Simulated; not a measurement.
# Na4Mg2Sn2Ge, a composed functional: a self-consistent calculation at fixed positions

Program: an electronic-structure code (development build), plane waves with its own PAW datasets. The cell is a crystal's, with a point defect. It was generated, and needn't be a real material.

## Input

Lengths are in Å, energies in eV and positions fractional. Keys for the starting density, mixing and convergence are left out.

```yaml
crystal:
  lattice:
    - [5.10018, 0.058758, 0.109306]
    - [-2.499204, 4.58237, -0.01019]
    - [0.218564, 0.10266, 10.630058]
  atoms:
    - { symbol: Na, position: [0.341003, 0.667901, 0.584809] }
    - { symbol: Na, position: [0.646466, 0.325413, 0.073851] }
    - { symbol: Na, position: [0.339832, 0.668088, 0.924028] }
    - { symbol: Na, position: [0.665416, 0.342736, 0.42012] }
    - { symbol: Mg, position: [0.998068, 0.987221, 0.247214] }
    - { symbol: Mg, position: [0.024218, 0.015834, 0.756819] }
    - { symbol: Sn, position: [0.321529, 0.649459, 0.250567] }
    - { symbol: Sn, position: [0.669816, 0.342855, 0.757097] }
    - { symbol: Ge, position: [0.063415, 0.912554, 0.992555] }
kpoints:
  mp_grid: { grid: [4, 4, 2], shift: [0.0, 0.0, 0.5] }
magnetization:
  spin_polarized: false
scf:
  occupations: { method: fermi_dirac, width: 0.0363 }
  lower_state_search: "off"
hamiltonian:
  pseudopotentials: { kind: paw }
  xc: { exchange: { rpw86: 0.66, rpbe: 0.34 }, correlation: pbe }
basis:
  ecutwfc: 420
```

## Result

- Free energy: -26272.4248 eV per cell, -2919.1583 eV per atom (its zero depends on the PAW datasets)
- Energy extrapolated to zero smearing: -26272.4159 eV per cell
- Valence electrons: 98
- k-points at the start of the run: 16
- Spin: not polarised

Electrons near each atom are the smooth valence density's integral over a sphere (radii in Å: Na 1.40, Mg 1.40, Sn 1.40, Ge 1.40). The spheres may overlap, only waves up to 11 Å⁻¹ are summed, and the values aren't ionic charges.

| Atom | Electrons |
|---|---|
| Na 1 | 8.23 |
| Na 2 | 8.29 |
| Na 3 | 8.40 |
| Na 4 | 8.22 |
| Mg 5 | 8.85 |
| Mg 6 | 8.90 |
| Sn 7 | 12.22 |
| Sn 8 | 12.22 |
| Ge 9 | 12.81 |

Long-wave Fourier components of the smooth valence density, as its integral over the cell times exp(-iG·r), in electrons:

| h k l | d, Å | Re | Im |
|---|---|---|---|
| 0 0 1 | 10.621 | 15.1 | 0.94 |
| 0 0 2 | 5.311 | -10.8 | 2.57 |
| 0 1 0 | 4.610 | -1.01 | 5.82 |
| 1 0 0 | 4.502 | 0.74 | -6.18 |
| 1 -1 0 | 4.419 | -0.47 | -10.7 |
| 0 1 1 | 4.258 | 16.5 | 6.03 |
| 1 0 1 | 4.215 | 4.87 | -4.69 |
| 0 1 -1 | 4.201 | 4.44 | 4.39 |
| 1 -1 1 | 4.120 | 12.7 | -9.59 |
| 1 0 -1 | 4.079 | 14.7 | -4.35 |
| 1 -1 -1 | 4.041 | 0.90 | -9.53 |
| 0 0 3 | 3.541 | 9.98 | 1.67 |
| 1 0 2 | 3.515 | -6.43 | -0.90 |
| 0 1 2 | 3.514 | -2.70 | 5.72 |

This state isn't known to be the ground state.
